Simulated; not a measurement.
# I3HoB2BaNiPr2F5, r2SCAN: a self-consistent calculation at fixed positions

Program: an electronic-structure code (development build), plane waves with its own PAW datasets. The cell is a stack of two films. It was generated, and needn't be a real material.

## Input

Lengths are in Å, energies in eV and positions fractional. Keys for the starting density, mixing and convergence are left out.

```yaml
crystal:
  lattice:
    - [3.835103, 0.077332, -0.005834]
    - [-0.125162, -6.303785, -0.04972]
    - [-0.018638, 0.098135, 12.189101]
  atoms:
    - { symbol: I, position: [0.364867, 0.91531, 0.075755] }
    - { symbol: I, position: [0.341979, 0.176593, 0.315767] }
    - { symbol: I, position: [0.375046, 0.690545, 0.333297] }
    - { symbol: Ho, position: [0.825887, 0.44078, 0.069173] }
    - { symbol: B, position: [0.906136, 0.419321, 0.422341] }
    - { symbol: B, position: [0.866129, 0.927954, 0.233553] }
    - { symbol: Ba, position: [0.107745, 0.868129, 0.569055] }
    - { symbol: Ni, position: [0.584595, 0.384496, 0.580484] }
    - { symbol: Pr, position: [0.607539, 0.855576, 0.85608] }
    - { symbol: Pr, position: [0.122097, 0.372891, 0.778054] }
    - { symbol: F, position: [0.592703, 0.139427, 0.726151] }
    - { symbol: F, position: [0.550397, 0.6265, 0.715934] }
    - { symbol: F, position: [0.141849, 0.099093, 0.904395] }
    - { symbol: F, position: [0.111529, 0.574268, 0.905721] }
    - { symbol: F, position: [0.084665, 0.359785, 0.579319] }
kpoints:
  mp_grid: { grid: [5, 3, 2], shift: [0.0, 0.5, 0.0] }
magnetization:
  spin_polarized: false
scf:
  occupations: { method: fermi_dirac }
  lower_state_search: standard
hamiltonian:
  pseudopotentials: { kind: paw }
  xc: r2scan
basis:
  ecutwfc: 500
```

## Result

- Free energy: -63979.5717 eV per cell, -4265.3048 eV per atom (its zero depends on the PAW datasets)
- Energy extrapolated to zero smearing: -63979.0402 eV per cell
- Valence electrons: 167
- k-points at the start of the run: 16
- Spin: not polarised

Electrons near each atom are the smooth valence density's integral over a sphere (radii in Å: I 1.40, Ho 1.40, B 1.15, Ba 1.40, Ni 1.38, Pr 1.40, F 0.96). The spheres may overlap, only waves up to 11 Å⁻¹ are summed, and the values aren't ionic charges.

| Atom | Electrons |
|---|---|
| I 1 | 15.22 |
| I 2 | 15.13 |
| I 3 | 15.15 |
| Ho 4 | 18.85 |
| B 5 | 2.23 |
| B 6 | 2.27 |
| Ba 7 | 7.38 |
| Ni 8 | 17.80 |
| Pr 9 | 10.56 |
| Pr 10 | 10.71 |
| F 11 | 6.75 |
| F 12 | 6.78 |
| F 13 | 6.76 |
| F 14 | 6.83 |
| F 15 | 6.78 |

Long-wave Fourier components of the smooth valence density, as its integral over the cell times exp(-iG·r), in electrons:

| h k l | d, Å | Re | Im |
|---|---|---|---|
| 0 0 1 | 12.188 | 4.68 | 9.17 |
| 0 1 0 | 6.299 | -16.7 | -9.96 |
| 0 0 2 | 6.094 | -0.19 | -4.96 |
| 0 1 -1 | 5.633 | 2.34 | 21.7 |
| 0 1 1 | 5.560 | 18.7 | 2.46 |
| 0 1 -2 | 4.415 | 3.34 | -15.1 |
| 0 1 2 | 4.345 | -22.4 | 13.7 |
| 0 0 3 | 4.063 | 19.3 | 0.40 |
| 1 0 0 | 3.833 | -20.4 | -14.0 |
| 1 0 -1 | 3.660 | 27.5 | -0.19 |
| 1 0 1 | 3.653 | 1.95 | 9.01 |
| 0 1 -3 | 3.439 | -11.2 | -2.79 |
| 0 1 3 | 3.389 | 3.35 | 0.01 |
| 1 -1 0 | 3.334 | -16.8 | -10.5 |

This state isn't known to be the ground state.
